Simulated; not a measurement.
# Br8Pb4, PBE: a self-consistent calculation at fixed positions

Program: an electronic-structure code (development build), plane waves with its own PAW datasets. The cell is strained, with displaced atoms. It was generated, and needn't be a real material.

## Input

Lengths are in Å, energies in eV and positions fractional. Keys for the starting density, mixing and convergence are left out.

```yaml
crystal:
  lattice:
    - [8.362153, -0.050138, -0.085758]
    - [-0.059352, 10.009302, 0.010438]
    - [-0.050354, 0.005177, 4.706018]
  atoms:
    - { symbol: Br, position: [0.861868, 0.079754, 0.237241] }
    - { symbol: Br, position: [0.147673, 0.924796, 0.757327] }
    - { symbol: Br, position: [0.357222, 0.422752, 0.263246] }
    - { symbol: Br, position: [0.639651, 0.572953, 0.739152] }
    - { symbol: Br, position: [0.482569, 0.84338, 0.247378] }
    - { symbol: Br, position: [0.52405, 0.166325, 0.738156] }
    - { symbol: Br, position: [0.983749, 0.661899, 0.239626] }
    - { symbol: Br, position: [0.021557, 0.32874, 0.751741] }
    - { symbol: Pb, position: [0.263861, 0.087798, 0.247406] }
    - { symbol: Pb, position: [0.732712, 0.909207, 0.748168] }
    - { symbol: Pb, position: [0.76856, 0.412387, 0.251071] }
    - { symbol: Pb, position: [0.23568, 0.580803, 0.739059] }
kpoints:
  mp_grid: { grid: [2, 2, 4], shift: [0.5, 0.5, 0.0] }
magnetization:
  spin_polarized: false
scf:
  occupations: { method: fermi_dirac }
  lower_state_search: "off"
hamiltonian:
  pseudopotentials: { kind: paw }
  xc: pbe
basis:
  ecutwfc: 420
```

## Result

- Free energy: -69901.8176 eV per cell, -5825.1515 eV per atom (its zero depends on the PAW datasets)
- Energy extrapolated to zero smearing: -69901.8176 eV per cell
- Valence electrons: 112
- k-points at the start of the run: 8
- Spin: not polarised

Electrons near each atom are the smooth valence density's integral over a sphere (radii in Å: Br 1.40, Pb 1.40). The spheres may overlap, only waves up to 11 Å⁻¹ are summed, and the values aren't ionic charges.

| Atom | Electrons |
|---|---|
| Br 1 | 6.04 |
| Br 2 | 6.05 |
| Br 3 | 6.05 |
| Br 4 | 6.04 |
| Br 5 | 6.03 |
| Br 6 | 6.02 |
| Br 7 | 6.02 |
| Br 8 | 6.02 |
| Pb 9 | 11.73 |
| Pb 10 | 11.71 |
| Pb 11 | 11.72 |
| Pb 12 | 11.73 |

Long-wave Fourier components of the smooth valence density, as the integral over the cell of the density times exp(-iG·r), in electrons:

| h k l | d, Å | Re | Im |
|---|---|---|---|
| 0 1 0 | 10.009 | -0.14 | -1.01 |
| 1 0 0 | 8.360 | 0.05 | -0.32 |
| 1 -1 0 | 6.454 | -2.58 | 0.55 |
| 1 1 0 | 6.379 | -3.36 | -0.45 |
| 0 2 0 | 5.004 | 21.8 | 0.55 |
| 0 0 1 | 4.705 | -0.76 | -0.01 |
| 1 -2 0 | 4.317 | 20.2 | -0.47 |
| 1 2 0 | 4.272 | -21.3 | -2.01 |
| 0 1 1 | 4.261 | -11.5 | -0.20 |
| 0 1 -1 | 4.255 | 14.4 | 0.39 |
| 2 0 0 | 4.180 | -24.1 | -0.48 |
| 1 0 -1 | 4.138 | 1.37 | 1.16 |
| 1 0 1 | 4.064 | 1.22 | -0.25 |
| 2 -1 0 | 3.874 | -7.45 | -0.54 |

This state isn't known to be the ground state.
